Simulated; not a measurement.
# Na2Mn2I6, a composed functional: a self-consistent calculation at fixed positions

Program: an electronic-structure code (development build), plane waves with its own PAW datasets. The cell is a known structure type with other elements put in, then strained and with its atoms displaced. It was generated, and needn't be a real material.

## Input

Lengths are in Å, energies in eV and positions fractional. Keys for the starting density, mixing and convergence are left out.

```yaml
crystal:
  lattice:
    - [7.388759, 0.012797, -0.02435]
    - [-3.683297, 6.440412, 0.03691]
    - [-3.713625, 2.169445, 7.07142]
  atoms:
    - { symbol: Na, position: [0.138605, 0.893069, 0.390331] }
    - { symbol: Na, position: [0.845073, 0.170883, 0.563442] }
    - { symbol: Mn, position: [0.352439, 0.675924, 0.045115] }
    - { symbol: Mn, position: [0.658177, 0.30923, 0.968051] }
    - { symbol: I, position: [0.459464, 0.959412, 0.272209] }
    - { symbol: I, position: [0.068564, 0.29749, 0.235863] }
    - { symbol: I, position: [0.711301, 0.507243, 0.282597] }
    - { symbol: I, position: [0.517992, 0.059008, 0.741695] }
    - { symbol: I, position: [0.94756, 0.666163, 0.815966] }
    - { symbol: I, position: [0.262833, 0.503902, 0.7882] }
kpoints:
  mp_grid: { grid: [3, 3, 3], shift: [0.5, 0.0, 0.5] }
magnetization:
  spin_polarized: false
scf:
  occupations: { method: gaussian, width: 0.2131 }
  lower_state_search: "off"
hamiltonian:
  pseudopotentials: { kind: paw }
  xc: { exchange: slater, correlation: pbe }
basis:
  ecutwfc: 420
```

## Result

- Free energy: -54308.7687 eV per cell, -5430.8769 eV per atom (its zero depends on the PAW datasets)
- Energy extrapolated to zero smearing: -54308.5264 eV per cell
- Valence electrons: 150
- k-points at the start of the run: 14
- Spin: not polarised

Electrons near each atom are the smooth valence density's integral over a sphere (radii in Å: Na 1.40, Mn 1.40, I 1.40). The spheres may overlap, only waves up to 11 Å⁻¹ are summed, and the values aren't ionic charges.

| Atom | Electrons |
|---|---|
| Na 1 | 8.34 |
| Na 2 | 8.31 |
| Mn 3 | 14.11 |
| Mn 4 | 14.00 |
| I 5 | 15.05 |
| I 6 | 15.04 |
| I 7 | 15.04 |
| I 8 | 15.03 |
| I 9 | 15.05 |
| I 10 | 15.04 |

Long-wave Fourier components of the smooth valence density, as its integral over the cell times exp(-iG·r), in electrons:

| h k l | d, Å | Re | Im |
|---|---|---|---|
| 0 0 1 | 7.051 | 18.0 | -4.45 |
| 0 1 0 | 6.154 | -14.1 | -4.51 |
| 1 -1 -1 | 6.143 | -10.1 | 11.5 |
| 1 0 0 | 6.140 | -12.1 | -2.78 |
| 0 1 1 | 5.524 | -29.2 | 0.87 |
| 1 0 -1 | 5.493 | -13.4 | -5.57 |
| 1 -1 0 | 5.453 | -40.9 | -2.72 |
| 1 -1 -2 | 4.096 | -24.4 | 2.25 |
| 1 0 1 | 4.078 | -12.3 | -4.25 |
| 0 1 -1 | 4.073 | -19.4 | 8.87 |
| 1 1 0 | 3.721 | 2.75 | -3.08 |
| 1 -2 -1 | 3.709 | 9.98 | -8.44 |
| 2 -1 -1 | 3.694 | 7.05 | -2.15 |
| 0 1 2 | 3.549 | -8.08 | -7.31 |

This state isn't known to be the ground state.
